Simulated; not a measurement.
# AlCo5, PBE: a self-consistent calculation at fixed positions

Program: an electronic-structure code (development build), plane waves with its own PAW datasets. The cell is a known structure type with other elements put in, then strained and with its atoms displaced. It was generated, and needn't be a real material.

## Input

Lengths are in Å, energies in eV and positions fractional. Keys for the starting density, mixing and convergence are left out.

```yaml
crystal:
  lattice:
    - [4.617285, -0.071753, 0.035245]
    - [-2.370783, 4.062283, 0.019398]
    - [0.027931, 0.033877, 3.795678]
  atoms:
    - { symbol: Al, position: [0.988003, 0.9805, 0.029747] }
    - { symbol: Co, position: [0.362904, 0.676884, 0.02678] }
    - { symbol: Co, position: [0.698883, 0.336281, 0.042319] }
    - { symbol: Co, position: [0.534133, 0.045868, 0.499366] }
    - { symbol: Co, position: [0.464988, 0.45811, 0.509412] }
    - { symbol: Co, position: [0.977406, 0.469116, 0.531352] }
kpoints:
  mp_grid: { grid: [5, 5, 5], shift: [0.0, 0.5, 0.0] }
magnetization:
  spin_polarized: false
scf:
  occupations: { method: fermi_dirac }
  lower_state_search: "off"
hamiltonian:
  pseudopotentials: { kind: paw }
  xc: pbe
basis:
  ecutwfc: 420
```

## Result

- Free energy: -26165.6345 eV per cell, -4360.9391 eV per atom (its zero depends on the PAW datasets)
- Energy extrapolated to zero smearing: -26165.4384 eV per cell
- Valence electrons: 88
- k-points at the start of the run: 63
- Spin: not polarised

Electrons near each atom are the smooth valence density's integral over a sphere (radii in Å: Al 1.40, Co 1.39). The spheres may overlap, only waves up to 11 Å⁻¹ are summed, and the values aren't ionic charges.

| Atom | Electrons |
|---|---|
| Al 1 | 2.00 |
| Co 2 | 17.12 |
| Co 3 | 17.59 |
| Co 4 | 17.79 |
| Co 5 | 17.34 |
| Co 6 | 17.66 |

Long-wave Fourier components of the smooth valence density, as its integral over the cell times exp(-iG·r), in electrons:

| h k l | d, Å | Re | Im |
|---|---|---|---|
| 1 -1 0 | 4.059 | -27.9 | 1.31 |
| 0 1 0 | 4.024 | -26.6 | -9.79 |
| 1 0 0 | 3.951 | -26.2 | 4.74 |
| 0 0 1 | 3.795 | -13.3 | -2.72 |
| 0 1 1 | 2.787 | 0.41 | 9.09 |
| 1 -1 1 | 2.778 | -0.78 | 4.14 |
| 1 0 1 | 2.768 | 1.98 | 4.40 |
| 1 -1 -1 | 2.766 | 0.51 | 1.70 |
| 0 1 -1 | 2.736 | 0.92 | 10.1 |
| 1 0 -1 | 2.707 | -0.68 | -3.50 |
| 1 -2 0 | 2.352 | 11.5 | -5.68 |
| 2 -1 0 | 2.308 | 9.41 | -11.6 |
| 1 1 0 | 2.289 | 10.6 | 1.61 |
| 2 -2 0 | 2.029 | 20.4 | 2.22 |

This state isn't known to be the ground state.
